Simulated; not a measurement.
# O8Cl2Cs2, a composed functional: a self-consistent calculation at fixed positions

Program: an electronic-structure code (development build), plane waves with its own PAW datasets. The cell is a known structure type with other elements put in, at an estimated volume, with no exact symmetry. It was generated, and needn't be a real material.

## Input

Lengths are in Å, energies in eV and positions fractional. Keys for the starting density, mixing and convergence are left out.

```yaml
crystal:
  lattice:
    - [0.06731303, 5.80454822, 0.07087072]
    - [5.69582318, 0.06731303, 0.00442696]
    - [2.87586392, 2.84460925, -7.31623623]
  atoms:
    - { symbol: O, position: [0.662833, 0.450119, 0.1205] }
    - { symbol: O, position: [0.188598, 0.450318, 0.62569] }
    - { symbol: O, position: [0.206172, 0.440072, 0.131433] }
    - { symbol: O, position: [0.19046, 0.928306, 0.61617] }
    - { symbol: O, position: [0.092176, 0.805287, 0.37403] }
    - { symbol: O, position: [0.556005, 0.792329, 0.878391] }
    - { symbol: O, position: [0.537163, 0.803521, 0.3899] }
    - { symbol: O, position: [0.560866, 0.339981, 0.878119] }
    - { symbol: Cl, position: [0.500274, 0.500864, 0.995096] }
    - { symbol: Cl, position: [0.241147, 0.74667, 0.49297] }
    - { symbol: Cs, position: [0.997241, 0.995158, 0.006868] }
    - { symbol: Cs, position: [0.745981, 0.246958, 0.495629] }
kpoints:
  mp_grid: { grid: [4, 4, 3], shift: [0.0, 0.0, 0.0] }
magnetization:
  spin_polarized: false
scf:
  occupations: { method: fermi_dirac }
  lower_state_search: "off"
hamiltonian:
  pseudopotentials: { kind: paw }
  xc:
    exchange: { pbe: { weight: 1.0, kappa: 0.669, mu: 0.1107 } }
    correlation: pbesol
basis:
  ecutwfc: 420
```

## Result

- Free energy: -17719.2789 eV per cell, -1476.6066 eV per atom (its zero depends on the PAW datasets)
- Energy extrapolated to zero smearing: -17719.2789 eV per cell
- Valence electrons: 80
- k-points at the start of the run: 26
- Spin: not polarised

Electrons near each atom are the smooth valence density's integral over a sphere (radii in Å: O 0.95, Cl 1.28, Cs 1.40). The spheres may overlap, only waves up to 11 Å⁻¹ are summed, and the values aren't ionic charges.

| Atom | Electrons |
|---|---|
| O 1 | 5.67 |
| O 2 | 5.59 |
| O 3 | 5.56 |
| O 4 | 5.57 |
| O 5 | 5.81 |
| O 6 | 5.66 |
| O 7 | 5.61 |
| O 8 | 5.75 |
| Cl 9 | 8.60 |
| Cl 10 | 8.52 |
| Cs 11 | 6.68 |
| Cs 12 | 6.68 |

Long-wave Fourier components of the smooth valence density, as its integral over the cell times exp(-iG·r), in electrons:

| h k l | d, Å | Re | Im |
|---|---|---|---|
| 0 0 1 | 7.352 | -0.44 | -0.63 |
| 1 0 0 | 5.443 | -7.32 | -7.64 |
| 1 0 1 | 5.352 | -7.44 | 6.78 |
| 0 1 0 | 5.312 | -7.57 | 7.33 |
| 0 1 1 | 5.308 | -6.73 | -6.16 |
| 1 1 1 | 4.112 | 0.86 | -0.75 |
| 1 -1 0 | 4.018 | 0.61 | 0.17 |
| 1 0 -1 | 3.791 | -11.2 | 13.0 |
| 0 1 -1 | 3.717 | -12.6 | -11.4 |
| 0 1 2 | 3.713 | -11.3 | 11.7 |
| 1 0 2 | 3.700 | -12.3 | -11.8 |
| 0 0 2 | 3.676 | 17.8 | 0.29 |
| 1 1 0 | 3.617 | 19.3 | -0.58 |
| 1 1 2 | 3.562 | 19.1 | 0.48 |

This state isn't known to be the ground state.
